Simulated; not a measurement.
# Ca4Sb4Cu4, r2SCAN: a self-consistent calculation at fixed positions

Program: an electronic-structure code (development build), plane waves with its own PAW datasets. The cell is a known structure type with other elements put in, then strained and with its atoms displaced. It was generated, and needn't be a real material.

## Input

Lengths are in Å, energies in eV and positions fractional. Keys for the starting density, mixing and convergence are left out.

```yaml
crystal:
  lattice:
    - [7.365885, 0.083008, -0.217357]
    - [0.04943, 4.576202, 0.022313]
    - [-0.236674, 0.0408, 8.384585]
  atoms:
    - { symbol: Ca, position: [0.992128, 0.272904, 0.710382] }
    - { symbol: Ca, position: [0.486335, 0.728703, 0.20488] }
    - { symbol: Ca, position: [0.501931, 0.255285, 0.787453] }
    - { symbol: Ca, position: [0.988682, 0.745056, 0.28436] }
    - { symbol: Sb, position: [0.258158, 0.251096, 0.399105] }
    - { symbol: Sb, position: [0.236901, 0.809137, 0.888017] }
    - { symbol: Sb, position: [0.767913, 0.327161, 0.105622] }
    - { symbol: Sb, position: [0.733588, 0.802397, 0.615151] }
    - { symbol: Cu, position: [0.131046, 0.269952, 0.050727] }
    - { symbol: Cu, position: [0.369017, 0.734844, 0.57366] }
    - { symbol: Cu, position: [0.673694, 0.238701, 0.443912] }
    - { symbol: Cu, position: [0.860561, 0.763193, 0.952261] }
kpoints:
  mp_grid: { grid: [3, 4, 2], shift: [0.0, 0.0, 0.5] }
magnetization:
  spin_polarized: false
scf:
  occupations: { method: fermi_dirac, width: 0.0735 }
  lower_state_search: "off"
hamiltonian:
  pseudopotentials: { kind: paw }
  xc: r2scan
basis:
  ecutwfc: 500
```

## Result

- Free energy: -59815.4560 eV per cell, -4984.6213 eV per atom (its zero depends on the PAW datasets)
- Energy extrapolated to zero smearing: -59815.4540 eV per cell
- Valence electrons: 176
- k-points at the start of the run: 12
- Spin: not polarised

Electrons near each atom are the smooth valence density's integral over a sphere (radii in Å: Ca 1.40, Sb 1.40, Cu 1.40). The spheres may overlap, only waves up to 11 Å⁻¹ are summed, and the values aren't ionic charges.

| Atom | Electrons |
|---|---|
| Ca 1 | 8.47 |
| Ca 2 | 8.42 |
| Ca 3 | 8.45 |
| Ca 4 | 8.45 |
| Sb 5 | 13.21 |
| Sb 6 | 13.24 |
| Sb 7 | 13.31 |
| Sb 8 | 13.30 |
| Cu 9 | 18.37 |
| Cu 10 | 18.34 |
| Cu 11 | 18.36 |
| Cu 12 | 18.43 |

Long-wave Fourier components of the smooth valence density, as the integral over the cell of the density times exp(-iG·r), in electrons:

| h k l | d, Å | Re | Im |
|---|---|---|---|
| 0 0 1 | 8.374 | 1.70 | 2.98 |
| 1 0 0 | 7.355 | 3.78 | 3.69 |
| 1 0 -1 | 5.692 | 33.2 | 2.05 |
| 1 0 1 | 5.374 | 38.1 | -5.56 |
| 0 1 0 | 4.575 | -1.15 | -0.05 |
| 0 0 2 | 4.187 | 33.7 | -4.25 |
| 0 1 1 | 4.033 | -26.2 | 10.7 |
| 0 1 -1 | 3.997 | 18.3 | -5.40 |
| 1 1 0 | 3.925 | 0.37 | -5.44 |
| 1 -1 0 | 3.846 | -1.69 | 3.98 |
| 1 0 -2 | 3.733 | -3.59 | -0.50 |
| 2 0 0 | 3.678 | -29.3 | 4.72 |
| 1 1 -1 | 3.584 | -14.2 | -7.60 |
| 1 0 2 | 3.551 | 12.2 | 6.65 |

This state isn't known to be the ground state.
